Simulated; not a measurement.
# Hg3SbS3, PBE0: a self-consistent calculation at fixed positions

Program: an electronic-structure code (development build), plane waves with its own PAW datasets. The cell is a known structure type with other elements put in, at an estimated volume. It was generated, and needn't be a real material.

## Input

Lengths are in Å, energies in eV and positions fractional. Keys for the starting density, mixing and convergence are left out.

```yaml
crystal:
  lattice:
    - [6.050858, 0.0, 0.0]
    - [-1.65464, 5.820223, 0.0]
    - [-1.65464, -2.190607, 5.392243]
  atoms:
    - { symbol: Hg, position: [0.9957, 0.9957, 0.6088] }
    - { symbol: Hg, position: [0.6088, 0.9957, 0.9957] }
    - { symbol: Hg, position: [0.9957, 0.6088, 0.9957] }
    - { symbol: Sb, position: [0.4458, 0.4458, 0.4458] }
    - { symbol: S, position: [0.431, 0.431, 0.067] }
    - { symbol: S, position: [0.067, 0.431, 0.431] }
    - { symbol: S, position: [0.431, 0.067, 0.431] }
kpoints:
  mp_grid: { grid: [2, 2, 2], shift: [0, 0, 0] }
magnetization:
  spin_polarized: false
scf:
  occupations: { method: fermi_dirac }
hamiltonian:
  pseudopotentials: { kind: paw }
  xc: pbe0
basis:
  ecutwfc: 420
```

## Result

The hybrid ran on the mesh above. Its free energy and density were then corrected to a 4×4×4 mesh, by adding the change that a PBE run showed between the two meshes.

- Free energy: -50634.9965 eV per cell, -7233.5709 eV per atom (its zero depends on the PAW datasets)
- Valence electrons: 93
- k-points at the start of the run: 4
- Spin: not polarised

Electrons near each atom are the smooth valence density's integral over a sphere (radii in Å: Hg 1.40, Sb 1.40, S 1.32). The spheres may overlap, only waves up to 11 Å⁻¹ are summed, and the values aren't ionic charges.

| Atom | Electrons |
|---|---|
| Hg 1 | 18.38 |
| Hg 2 | 18.38 |
| Hg 3 | 18.38 |
| Sb 4 | 13.45 |
| S 5 | 5.31 |
| S 6 | 5.31 |
| S 7 | 5.31 |

Long-wave Fourier components of the smooth valence density, as its integral over the cell times exp(-iG·r), in electrons:

| h k l | d, Å | Re | Im |
|---|---|---|---|
| 0 0 1 | 5.392 | 5.10 | 1.75 |
| 0 1 0 | 5.392 | 5.10 | 1.75 |
| 1 0 0 | 5.392 | 5.10 | 1.75 |
| 1 0 -1 | 4.828 | 1.90 | 0.00 |
| 0 1 -1 | 4.828 | 1.90 | 0.00 |
| 1 -1 0 | 4.828 | 1.90 | 0.00 |
| 1 -1 1 | 3.597 | -34.9 | 5.50 |
| 1 -1 -1 | 3.597 | -34.9 | -5.50 |
| 1 1 -1 | 3.597 | -34.9 | 5.50 |
| 1 0 1 | 3.250 | -4.66 | 25.0 |
| 0 1 1 | 3.250 | -4.66 | 25.0 |
| 1 1 0 | 3.250 | -4.66 | 25.0 |
| 1 0 -2 | 2.885 | -5.02 | 18.8 |
| 0 1 -2 | 2.885 | -5.02 | 18.8 |

This state isn't known to be the ground state.
